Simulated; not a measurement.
# Ni4Si2O8, a composed functional: a self-consistent calculation at fixed positions

Program: an electronic-structure code (development build), plane waves with its own PAW datasets. The cell is a slab in vacuum. It was generated, and needn't be a real material.

## Input

Lengths are in Å, energies in eV and positions fractional. Keys for the starting density, mixing and convergence are left out.

```yaml
crystal:
  lattice:
    - [5.80802, 0.0, 0.0]
    - [-0.01429, 5.80498, 0.0]
    - [0.0, 0.0, 20.1293744]
  atoms:
    - { symbol: Ni, position: [0.189743, 0.057931, 0.57614896] }
    - { symbol: Ni, position: [0.195791, 0.561307, 0.57563349] }
    - { symbol: Ni, position: [0.942492, 0.809054, 0.47390783] }
    - { symbol: Ni, position: [0.440444, 0.800662, 0.4741711] }
    - { symbol: Si, position: [0.692361, 0.309255, 0.52445945] }
    - { symbol: Si, position: [0.190094, 0.30528, 0.42226846] }
    - { symbol: O, position: [0.187892, 0.545923, 0.47041968] }
    - { symbol: O, position: [0.692917, 0.54475, 0.47588641] }
    - { symbol: O, position: [0.448706, 0.810915, 0.5773488] }
    - { symbol: O, position: [0.450111, 0.301412, 0.57443365] }
    - { symbol: O, position: [0.182536, 0.073448, 0.46985995] }
    - { symbol: O, position: [0.695369, 0.0703, 0.47669466] }
    - { symbol: O, position: [0.928479, 0.812568, 0.57773154] }
    - { symbol: O, position: [0.928797, 0.306643, 0.57286361] }
kpoints:
  mp_grid: { grid: [3, 3, 1], shift: [0.0, 0.0, 0.0] }
magnetization:
  spin_polarized: false
scf:
  occupations: { method: fermi_dirac }
  lower_state_search: "off"
hamiltonian:
  pseudopotentials: { kind: paw }
  xc: { exchange: { b88: 0.78, rpw86: 0.22 }, correlation: vwn5 }
efield:
  axis: 3
  dipole_correction: true
  amplitude: -0.025
basis:
  ecutwfc: 420
```

## Result

- Free energy: -29456.8190 eV per cell, -2104.0585 eV per atom (its zero depends on the PAW datasets)
- Energy extrapolated to zero smearing: -29456.5453 eV per cell
- Valence electrons: 128
- k-points at the start of the run: 5
- Spin: not polarised

Electrons near each atom are the smooth valence density's integral over a sphere (radii in Å: Ni 1.38, Si 1.40, O 0.95). The spheres may overlap, only waves up to 11 Å⁻¹ are summed, and the values aren't ionic charges.

| Atom | Electrons |
|---|---|
| Ni 1 | 17.39 |
| Ni 2 | 17.33 |
| Ni 3 | 17.40 |
| Ni 4 | 17.33 |
| Si 5 | 6.05 |
| Si 6 | 4.49 |
| O 7 | 5.76 |
| O 8 | 5.74 |
| O 9 | 5.44 |
| O 10 | 5.70 |
| O 11 | 5.78 |
| O 12 | 5.73 |
| O 13 | 5.42 |
| O 14 | 5.73 |

Long-wave Fourier components of the smooth valence density, as its integral over the cell times exp(-iG·r), in electrons:

| h k l | d, Å | Re | Im |
|---|---|---|---|
| 0 0 1 | 20.129 | -119 | 16.4 |
| 0 0 2 | 10.065 | 94.1 | -26.8 |
| 0 0 3 | 6.710 | -60.3 | 27.3 |
| 1 0 0 | 5.808 | 11.6 | -29.0 |
| 0 1 0 | 5.805 | 9.13 | 24.1 |
| 1 0 1 | 5.580 | 1.16 | 29.3 |
| 1 0 -1 | 5.580 | -21.6 | 21.3 |
| 0 1 1 | 5.578 | -5.41 | -24.9 |
| 0 1 -1 | 5.578 | -12.5 | -23.0 |
| 0 0 4 | 5.032 | 25.7 | -16.9 |
| 1 0 2 | 5.030 | -13.5 | -22.4 |
| 1 0 -2 | 5.030 | 26.4 | -8.17 |
| 0 1 2 | 5.029 | 1.07 | 25.3 |
| 0 1 -2 | 5.029 | 15.9 | 21.1 |

This state isn't known to be the ground state.
